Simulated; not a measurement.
# Ru4Nd2, HSE06: a self-consistent calculation at fixed positions

Program: an electronic-structure code (development build), plane waves with its own PAW datasets. The cell is a known structure type with other elements put in, at an estimated volume. It was generated, and needn't be a real material.

## Input

Lengths are in Å, energies in eV and positions fractional. Keys for the starting density, mixing and convergence are left out.

```yaml
crystal:
  lattice:
    - [0.0, 3.882339, 3.882339]
    - [3.882339, 0.0, 3.882339]
    - [3.882339, 3.882339, 0.0]
  atoms:
    - { symbol: Ru, position: [0.625, 0.625, 0.625] }
    - { symbol: Ru, position: [0.125, 0.625, 0.625] }
    - { symbol: Ru, position: [0.625, 0.625, 0.125] }
    - { symbol: Ru, position: [0.625, 0.125, 0.625] }
    - { symbol: Nd, position: [0.0, 0.0, 0.0] }
    - { symbol: Nd, position: [0.25, 0.25, 0.25] }
kpoints:
  mp_grid: { grid: [2, 2, 2], shift: [0, 0, 0] }
magnetization:
  spin_polarized: false
scf:
  occupations: { method: gaussian, width: 0.0337 }
hamiltonian:
  pseudopotentials: { kind: paw }
  xc: hse06
basis:
  ecutwfc: 420
```

## Result

The hybrid ran on the mesh above. Its free energy and density were then corrected to a 4×4×4 mesh, by adding the change that a PBE run showed between the two meshes.

- Free energy: -38182.3305 eV per cell, -6363.7217 eV per atom (its zero depends on the PAW datasets)
- Valence electrons: 92
- Spin: not polarised

Electrons near each atom are the smooth valence density's integral over a sphere (radii in Å: Ru 1.40, Nd 1.40). The spheres may overlap, only waves up to 11 Å⁻¹ are summed, and the values aren't ionic charges.

| Atom | Electrons |
|---|---|
| Ru 1 | 15.10 |
| Ru 2 | 15.10 |
| Ru 3 | 15.10 |
| Ru 4 | 15.10 |
| Nd 5 | 11.52 |
| Nd 6 | 11.52 |

Long-wave Fourier components of the smooth valence density, as its integral over the cell times exp(-iG·r), in electrons:

| h k l | d, Å | Re | Im |
|---|---|---|---|
| 0 0 1 | 4.483 | -8.31 | 8.31 |
| 0 1 0 | 4.483 | -8.31 | 8.31 |
| 1 0 0 | 4.483 | -8.31 | 8.31 |
| 1 1 1 | 4.483 | -8.31 | -8.31 |
| 0 1 -1 | 2.745 | 11.3 | 0.00 |
| 1 0 -1 | 2.745 | 11.4 | 0.00 |
| 1 1 2 | 2.745 | 11.4 | 0.00 |
| 1 2 1 | 2.745 | 11.3 | 0.00 |
| 1 -1 0 | 2.745 | 11.3 | 0.00 |
| 2 1 1 | 2.745 | 11.4 | 0.00 |
| 0 1 2 | 2.341 | 14.7 | 14.7 |
| 0 2 1 | 2.341 | 14.7 | 14.7 |
| 1 0 2 | 2.341 | 14.7 | 14.7 |
| 1 1 -1 | 2.341 | 14.7 | -14.7 |

This state isn't known to be the ground state.
